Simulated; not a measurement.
# WFeBa2N6, r2SCAN with spin-orbit coupling: a self-consistent calculation at fixed positions

Program: an electronic-structure code (development build), plane waves with its own PAW datasets. The cell is a known structure type with other elements put in, then strained and with its atoms displaced. It was generated, and needn't be a real material.

## Input

Lengths are in Å, energies in eV and positions fractional. Keys for the starting density, mixing and convergence are left out.

```yaml
crystal:
  lattice:
    - [-2.938823, 2.945257, 4.134622]
    - [2.927393, -2.961402, 4.137962]
    - [2.939477, 2.962056, -4.146057]
  atoms:
    - { symbol: W, position: [0.005023, 0.006323, 0.012603] }
    - { symbol: Fe, position: [0.49039, 0.492002, 0.975634] }
    - { symbol: Ba, position: [0.748835, 0.241462, 0.487546] }
    - { symbol: Ba, position: [0.254663, 0.757716, 0.49658] }
    - { symbol: "N", position: [0.231514, 0.23608, 0.47292] }
    - { symbol: "N", position: [0.234083, 0.762958, 0.010052] }
    - { symbol: "N", position: [0.764427, 0.756461, 0.535654] }
    - { symbol: "N", position: [0.765609, 0.244361, 0.004005] }
    - { symbol: "N", position: [0.242809, 0.22969, 0.992733] }
    - { symbol: "N", position: [0.769749, 0.779285, 0.003244] }
kpoints:
  mp_grid: { grid: [4, 4, 4], shift: [0.5, 0.0, 0.0] }
magnetization:
  noncollinear: true
  spin_orbit: true
scf:
  occupations: { method: fermi_dirac }
hamiltonian:
  pseudopotentials: { kind: paw_fr }
  xc: r2scan
basis:
  ecutwfc: 500
```

## Result

- Free energy: -29067.0258 eV per cell, -2906.7026 eV per atom (its zero depends on the PAW datasets)
- Energy extrapolated to zero smearing: -29066.8992 eV per cell
- Valence electrons: 80
- k-points at the start of the run: 32
- Spin: spinor wavefunctions, with every site's spin moment under 0.01 μB

Electrons near each atom are the smooth valence density's integral over a sphere (radii in Å: W 1.40, Fe 1.40, Ba 1.40, N 1.02). The spheres may overlap, only waves up to 11 Å⁻¹ are summed, and the values aren't ionic charges.

| Atom | Electrons |
|---|---|
| W 1 | 13.58 |
| Fe 2 | 15.45 |
| Ba 3 | 7.41 |
| Ba 4 | 7.41 |
| N 5 | 4.81 |
| N 6 | 4.73 |
| N 7 | 4.68 |
| N 8 | 4.71 |
| N 9 | 4.71 |
| N 10 | 4.82 |

Long-wave Fourier components of the smooth valence density, as its integral over the cell times exp(-iG·r), in electrons:

| h k l | d, Å | Re | Im |
|---|---|---|---|
| 0 1 -1 | 4.816 | -0.90 | 1.85 |
| 1 0 0 | 4.799 | -0.96 | -1.18 |
| 1 0 -1 | 4.792 | -1.05 | 1.83 |
| 0 1 0 | 4.779 | -0.20 | -1.14 |
| 0 0 1 | 4.163 | 20.0 | 0.65 |
| 1 -1 0 | 4.162 | 20.1 | -0.02 |
| 1 1 -1 | 4.136 | 20.1 | 1.52 |
| 1 -1 1 | 2.954 | 18.3 | 1.95 |
| 1 1 -2 | 2.941 | 18.1 | -1.79 |
| 0 2 -1 | 2.935 | 18.3 | 0.08 |
| 1 -1 -1 | 2.933 | 18.1 | -2.11 |
| 2 0 -1 | 2.933 | 18.3 | -0.05 |
| 1 1 0 | 2.927 | 18.2 | 0.75 |
| 0 1 -2 | 2.517 | -5.33 | 3.13 |

A later search on this cell and these settings reached a state 153 meV per atom lower, so the state above isn't the ground state.
